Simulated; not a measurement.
# Pd8Be7, PBE: a self-consistent calculation at fixed positions

Program: an electronic-structure code (development build), plane waves with its own PAW datasets. The system is an isolated atom, molecule or cluster in a periodic box.

## Input

Lengths are in Å, energies in eV and positions fractional. Keys for the starting density, mixing and convergence are left out.

```yaml
crystal:
  lattice:
    - [11.734399, 0.0, 0.0]
    - [0.0, 12.305352, 0.0]
    - [0.0, 0.0, 12.266039]
  atoms:
    - { symbol: Pd, position: [0.320353809, 0.426128497, 0.560804928] }
    - { symbol: Pd, position: [0.494610623, 0.305489791, 0.463309593] }
    - { symbol: Pd, position: [0.479024443, 0.529949558, 0.693531127] }
    - { symbol: Be, position: [0.474010614, 0.338608222, 0.656044769] }
    - { symbol: Pd, position: [0.65348084, 0.410238576, 0.596238173] }
    - { symbol: Pd, position: [0.346534748, 0.590764022, 0.403907748] }
    - { symbol: Be, position: [0.340579079, 0.396458714, 0.368070143] }
    - { symbol: Pd, position: [0.521034848, 0.471828513, 0.306468873] }
    - { symbol: Be, position: [0.326964839, 0.620234355, 0.599895466] }
    - { symbol: Pd, position: [0.506178851, 0.694510209, 0.538461911] }
    - { symbol: Be, position: [0.501116852, 0.503028776, 0.499980671] }
    - { symbol: Pd, position: [0.679646191, 0.574227092, 0.438515312] }
    - { symbol: Be, position: [0.675087227, 0.38370972, 0.401805739] }
    - { symbol: Be, position: [0.659656874, 0.60378277, 0.632430419] }
    - { symbol: Be, position: [0.52520027, 0.663311627, 0.346235713] }
kpoints:
  mp_grid: { grid: [1, 1, 1], shift: [0.0, 0.0, 0.0] }
magnetization:
  spin_polarized: false
scf:
  occupations: { method: fermi_dirac }
  lower_state_search: "off"
hamiltonian:
  pseudopotentials: { kind: paw }
  xc: pbe
total_charge: 1
basis:
  ecutwfc: 420
```

## Result

- Free energy: -56417.3286 eV per cell, -3761.1552 eV per atom (its zero depends on the PAW datasets)
- Energy extrapolated to zero smearing: -56417.1661 eV per cell
- Valence electrons: 157
- k-points at the start of the run: 1
- Spin: not polarised

Electrons near each atom are the smooth valence density's integral over a sphere (radii in Å: Pd 1.40, Be 1.31). The spheres may overlap, only waves up to 11 Å⁻¹ are summed, and the values aren't ionic charges.

| Atom | Electrons |
|---|---|
| Pd 1 | 17.23 |
| Pd 2 | 17.21 |
| Pd 3 | 17.24 |
| Be 4 | 1.61 |
| Pd 5 | 17.23 |
| Pd 6 | 17.23 |
| Be 7 | 1.57 |
| Pd 8 | 17.24 |
| Be 9 | 1.57 |
| Pd 10 | 17.24 |
| Be 11 | 2.15 |
| Pd 12 | 17.25 |
| Be 13 | 1.58 |
| Be 14 | 1.58 |
| Be 15 | 1.62 |

Long-wave Fourier components of the smooth valence density, as its integral over the cell times exp(-iG·r), in electrons:

| h k l | d, Å | Re | Im |
|---|---|---|---|
| 0 1 0 | 12.305 | -116 | 0.40 |
| 0 0 1 | 12.266 | -116 | 0.17 |
| 1 0 0 | 11.734 | -113 | 0.11 |
| 0 1 1 | 8.687 | 83.6 | -0.23 |
| 0 1 -1 | 8.687 | 78.8 | -0.16 |
| 1 1 0 | 8.492 | 80.7 | -0.43 |
| 1 -1 0 | 8.492 | 79.2 | 0.21 |
| 1 0 1 | 8.479 | 79.6 | -0.27 |
| 1 0 -1 | 8.479 | 80.4 | 0.12 |
| 1 1 1 | 6.982 | -47.1 | 0.27 |
| 1 1 -1 | 6.982 | -53.3 | 0.14 |
| 1 -1 1 | 6.982 | -57.0 | -0.03 |
| 1 -1 -1 | 6.982 | -47.6 | -0.12 |
| 0 2 0 | 6.153 | 39.9 | -0.51 |

This state isn't known to be the ground state.
